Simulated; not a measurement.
# YGe6Fe6, r2SCAN: a self-consistent calculation at fixed positions

Program: an electronic-structure code (development build), plane waves with its own PAW datasets. The cell is a known structure type with other elements put in, at an estimated volume. It was generated, and needn't be a real material.

## Input

Lengths are in Å, energies in eV and positions fractional. Keys for the starting density, mixing and convergence are left out.

```yaml
crystal:
  lattice:
    - [5.036584, 0.0, 0.0]
    - [-2.518292, 4.361812, 0.0]
    - [0.0, 0.0, 8.033377]
  atoms:
    - { symbol: "Y", position: [0.0, 0.0, 0.0] }
    - { symbol: Ge, position: [0.3333, 0.6667, 0.5] }
    - { symbol: Ge, position: [0.6666, 0.3333, 0.5] }
    - { symbol: Ge, position: [0.3333, 0.6667, 0.0] }
    - { symbol: Ge, position: [0.6666, 0.3333, 0.0] }
    - { symbol: Ge, position: [0.0, 0.0, 0.341] }
    - { symbol: Ge, position: [0.0, 0.0, 0.659] }
    - { symbol: Fe, position: [0.5, 0.0, 0.248] }
    - { symbol: Fe, position: [0.5, 0.5, 0.248] }
    - { symbol: Fe, position: [0.0, 0.5, 0.248] }
    - { symbol: Fe, position: [0.0, 0.5, 0.752] }
    - { symbol: Fe, position: [0.5, 0.5, 0.752] }
    - { symbol: Fe, position: [0.5, 0.0, 0.752] }
kpoints:
  mp_grid: { grid: [4, 4, 3], shift: [0.0, 0.0, 0.5] }
magnetization:
  spin_polarized: false
scf:
  occupations: { method: fermi_dirac }
  lower_state_search: "off"
hamiltonian:
  pseudopotentials: { kind: paw }
  xc: r2scan
basis:
  ecutwfc: 500
```

## Result

- Free energy: -56591.2557 eV per cell, -4353.1735 eV per atom (its zero depends on the PAW datasets)
- Energy extrapolated to zero smearing: -56590.9264 eV per cell
- Valence electrons: 191
- k-points at the start of the run: 14
- Spin: not polarised

Electrons near each atom are the smooth valence density's integral over a sphere (radii in Å: Y 1.40, Ge 1.40, Fe 1.40). The spheres may overlap, only waves up to 11 Å⁻¹ are summed, and the values aren't ionic charges.

| Atom | Electrons |
|---|---|
| Y 1 | 9.06 |
| Ge 2 | 13.27 |
| Ge 3 | 13.27 |
| Ge 4 | 13.47 |
| Ge 5 | 13.47 |
| Ge 6 | 13.18 |
| Ge 7 | 13.18 |
| Fe 8 | 16.20 |
| Fe 9 | 16.20 |
| Fe 10 | 16.20 |
| Fe 11 | 16.20 |
| Fe 12 | 16.20 |
| Fe 13 | 16.20 |

Long-wave Fourier components of the smooth valence density, as its integral over the cell times exp(-iG·r), in electrons:

| h k l | d, Å | Re | Im |
|---|---|---|---|
| 0 0 1 | 8.033 | -3.34 | 0.00 |
| 0 1 0 | 4.362 | -19.6 | 0.00 |
| 1 0 0 | 4.362 | -19.6 | -0.01 |
| 1 -1 0 | 4.362 | -19.6 | -0.01 |
| 0 0 2 | 4.017 | -36.8 | 0.00 |
| 0 1 1 | 3.833 | -5.45 | 0.00 |
| 0 1 -1 | 3.833 | -5.45 | 0.00 |
| 1 0 1 | 3.833 | -5.45 | 0.00 |
| 1 0 -1 | 3.833 | -5.45 | 0.00 |
| 1 -1 1 | 3.833 | -5.45 | 0.00 |
| 1 -1 -1 | 3.833 | -5.45 | 0.00 |
| 0 1 2 | 2.955 | 0.81 | 0.00 |
| 0 1 -2 | 2.955 | 0.81 | 0.00 |
| 1 0 2 | 2.955 | 0.80 | -0.01 |

This state isn't known to be the ground state.
